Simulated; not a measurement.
# LuH2, r2SCAN: a self-consistent calculation at fixed positions

Program: an electronic-structure code (development build), plane waves with its own PAW datasets. The cell is a crystal's, with a point defect. It was generated, and needn't be a real material.

## Input

Lengths are in Å, energies in eV and positions fractional. Keys for the starting density, mixing and convergence are left out.

```yaml
crystal:
  lattice:
    - [-2.008741, 2.006176, 2.468555]
    - [2.023626, -1.978796, 2.458371]
    - [1.995159, 1.965214, -2.446237]
  atoms:
    - { symbol: Lu, position: [0.973187, 0.977718, 0.936336] }
    - { symbol: H, position: [0.654945, 0.289003, 0.464174] }
    - { symbol: H, position: [0.246627, 0.732515, 0.50004] }
kpoints:
  mp_grid: { grid: [6, 6, 6], shift: [0.5, 0.0, 0.0] }
magnetization:
  spin_polarized: false
scf:
  occupations: { method: gaussian, width: 0.2573 }
  lower_state_search: "off"
hamiltonian:
  pseudopotentials: { kind: paw }
  xc: r2scan
basis:
  ecutwfc: 500
```

## Result

- Free energy: -14777.1490 eV per cell, -4925.7163 eV per atom (its zero depends on the PAW datasets)
- Energy extrapolated to zero smearing: -14777.1353 eV per cell
- Valence electrons: 27
- k-points at the start of the run: 108
- Spin: not polarised

Electrons near each atom are the smooth valence density's integral over a sphere (radii in Å: Lu 1.40, H 0.66). The spheres may overlap, only waves up to 11 Å⁻¹ are summed, and the values aren't ionic charges.

| Atom | Electrons |
|---|---|
| Lu 1 | 22.72 |
| H 2 | 0.67 |
| H 3 | 0.66 |

Long-wave Fourier components of the smooth valence density, as its integral over the cell times exp(-iG·r), in electrons:

| h k l | d, Å | Re | Im |
|---|---|---|---|
| 0 1 0 | 3.123 | 17.0 | 2.46 |
| 1 0 0 | 3.109 | 16.8 | 2.79 |
| 1 0 -1 | 3.105 | 17.2 | -3.97 |
| 0 1 -1 | 3.075 | 17.2 | -4.54 |
| 1 -1 0 | 2.834 | 15.4 | -0.03 |
| 0 0 1 | 2.815 | 13.8 | 6.30 |
| 1 1 -1 | 2.463 | 13.8 | -1.55 |
| 1 -1 -1 | 2.009 | 12.7 | -4.34 |
| 1 -1 1 | 1.986 | 12.1 | 5.59 |
| 1 1 0 | 1.865 | 11.9 | 3.73 |
| 2 0 -1 | 1.863 | 12.3 | -0.35 |
| 0 2 -1 | 1.856 | 12.3 | -1.60 |
| 1 1 -2 | 1.843 | 11.0 | -5.44 |
| 1 -2 0 | 1.689 | 10.6 | -0.96 |

This state isn't known to be the ground state.
